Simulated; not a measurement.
# FeBr2, a composed functional: a self-consistent calculation at fixed positions

Program: an electronic-structure code (development build), plane waves with its own PAW datasets. The cell is strained, with displaced atoms. It was generated, and needn't be a real material.

## Input

Lengths are in Å, energies in eV and positions fractional. Keys for the starting density, mixing and convergence are left out.

```yaml
crystal:
  lattice:
    - [3.826341, -0.064552, 0.027254]
    - [-1.969074, 3.31936, -0.024014]
    - [0.044963, -0.019787, 6.229339]
  atoms:
    - { symbol: Fe, position: [0.007478, 0.981182, 0.993354] }
    - { symbol: Br, position: [0.321821, 0.648799, 0.252065] }
    - { symbol: Br, position: [0.673081, 0.317556, 0.75369] }
kpoints:
  mp_grid: { grid: [6, 6, 3], shift: [0.0, 0.5, 0.0] }
magnetization:
  spin_polarized: false
scf:
  occupations: { method: cold, width: 0.0332 }
  lower_state_search: "off"
hamiltonian:
  pseudopotentials: { kind: paw }
  xc: { exchange: { rpw86: 0.82, slater: 0.18 }, correlation: pbe }
basis:
  ecutwfc: 420
```

## Result

- Free energy: -10061.6857 eV per cell, -3353.8952 eV per atom (its zero depends on the PAW datasets)
- Energy extrapolated to zero smearing: -10061.6857 eV per cell
- Valence electrons: 30
- k-points at the start of the run: 54
- Spin: not polarised

Electrons near each atom are the smooth valence density's integral over a sphere (radii in Å: Fe 1.40, Br 1.40). The spheres may overlap, only waves up to 11 Å⁻¹ are summed, and the values aren't ionic charges.

| Atom | Electrons |
|---|---|
| Fe 1 | 15.12 |
| Br 2 | 5.97 |
| Br 3 | 5.99 |

Long-wave Fourier components of the smooth valence density, as the integral over the cell of the density times exp(-iG·r), in electrons:

| h k l | d, Å | Re | Im |
|---|---|---|---|
| 0 0 1 | 6.229 | 14.6 | 0.59 |
| 1 -1 0 | 3.355 | 8.24 | -1.66 |
| 0 1 0 | 3.286 | 8.55 | 1.06 |
| 1 0 0 | 3.258 | 8.96 | -0.61 |
| 0 0 2 | 3.114 | 5.59 | 1.21 |
| 1 -1 1 | 2.973 | 15.8 | -1.88 |
| 1 -1 -1 | 2.935 | 6.44 | -2.01 |
| 0 1 -1 | 2.913 | 6.58 | 0.28 |
| 0 1 1 | 2.899 | 15.5 | 2.18 |
| 1 0 1 | 2.898 | 6.44 | -0.05 |
| 1 0 -1 | 2.876 | 15.6 | -0.84 |
| 1 -1 2 | 2.300 | 11.0 | -0.97 |
| 0 1 -2 | 2.267 | 10.7 | 0.50 |
| 1 -1 -2 | 2.265 | 10.5 | -2.42 |

This state isn't known to be the ground state. Spin polarisation was switched off, and a magnetic state may lie much lower.
